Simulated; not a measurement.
# Rb2Cu6S4, PBE: a self-consistent calculation at fixed positions

Program: an electronic-structure code (development build), plane waves with its own PAW datasets. The cell is a slab in vacuum. It was generated, and needn't be a real material.

## Input

Lengths are in Å, energies in eV and positions fractional. Keys for the starting density, mixing and convergence are left out.

```yaml
crystal:
  lattice:
    - [9.311319, 0.0, 0.0]
    - [2.688584, 7.833065, 0.0]
    - [0.0, 0.0, 10.446238]
  atoms:
    - { symbol: Rb, position: [0.061068, 0.05002, 0.195659] }
    - { symbol: Rb, position: [0.466099, 0.146533, 0.240377] }
    - { symbol: Cu, position: [0.17131, 0.365927, 0.0193], spin: 1.0 }
    - { symbol: Cu, position: [0.638191, 0.695157, 0.152978], spin: 1.0 }
    - { symbol: Cu, position: [0.269184, 0.614501, 0.099589], spin: 1.0 }
    - { symbol: Cu, position: [0.551638, 0.457383, 0.074682], spin: 1.0 }
    - { symbol: Cu, position: [0.987907, 0.629608, 0.12053], spin: 1.0 }
    - { symbol: Cu, position: [0.854087, 0.421951, 0.037388], spin: 1.0 }
    - { symbol: S, position: [0.725095, 0.33279, 0.204799] }
    - { symbol: S, position: [0.799011, 0.834142, 0.243886] }
    - { symbol: S, position: [0.125413, 0.406303, 0.243771] }
    - { symbol: S, position: [0.416255, 0.738749, 0.211619] }
kpoints:
  mp_grid: { grid: [2, 3, 1], shift: [0.0, 0.0, 0.0] }
magnetization:
  spin_polarized: true
scf:
  occupations: { method: fermi_dirac }
hamiltonian:
  pseudopotentials: { kind: paw }
  xc: pbe
total_charge: -1
basis:
  ecutwfc: 420
```

## Result

- Free energy: -49891.7852 eV per cell, -4157.6488 eV per atom (its zero depends on the PAW datasets)
- Energy extrapolated to zero smearing: -49891.6684 eV per cell
- Valence electrons: 157
- k-points at the start of the run: 4
- Spin: collinear
- Total spin moment of the cell: about 0.1 μB

Electrons near each atom are the smooth valence density's integral over a sphere (radii in Å: Rb 1.40, Cu 1.40, S 1.32). The spheres may overlap, only waves up to 11 Å⁻¹ are summed, and the values aren't ionic charges. The spin moments are the program's own, from other spheres that don't overlap.

| Atom | Electrons | Spin moment, μB |
|---|---|---|
| Rb 1 | 7.46 | 0.00 |
| Rb 2 | 7.46 | 0.00 |
| Cu 3 | 18.26 | 0.02 |
| Cu 4 | 18.66 | 0.00 |
| Cu 5 | 18.37 | 0.00 |
| Cu 6 | 18.57 | 0.00 |
| Cu 7 | 18.50 | 0.01 |
| Cu 8 | 18.23 | 0.00 |
| S 9 | 5.34 | 0.00 |
| S 10 | 5.21 | 0.00 |
| S 11 | 5.23 | 0.02 |
| S 12 | 5.42 | 0.00 |

Long-wave Fourier components of the smooth valence density, as its integral over the cell times exp(-iG·r), in electrons:

| h k l | d, Å | Re | Im |
|---|---|---|---|
| 0 0 1 | 10.446 | 98.8 | -92.3 |
| 1 0 0 | 8.807 | 6.34 | 0.97 |
| 0 1 0 | 7.833 | -70.9 | 9.35 |
| 1 1 0 | 7.111 | -12.2 | -7.16 |
| 1 0 1 | 6.733 | 14.5 | 0.74 |
| 1 0 -1 | 6.733 | 3.86 | -5.79 |
| 0 1 1 | 6.267 | -45.2 | 29.2 |
| 0 1 -1 | 6.267 | -81.5 | -25.6 |
| 1 1 1 | 5.878 | -6.96 | -2.25 |
| 1 1 -1 | 5.878 | -2.68 | -11.3 |
| 0 0 2 | 5.223 | 13.3 | -85.7 |
| 1 -1 0 | 5.090 | 1.72 | 7.06 |
| 1 -1 1 | 4.575 | -2.08 | 0.62 |
| 1 -1 -1 | 4.575 | -3.13 | 10.7 |

This state isn't known to be the ground state.
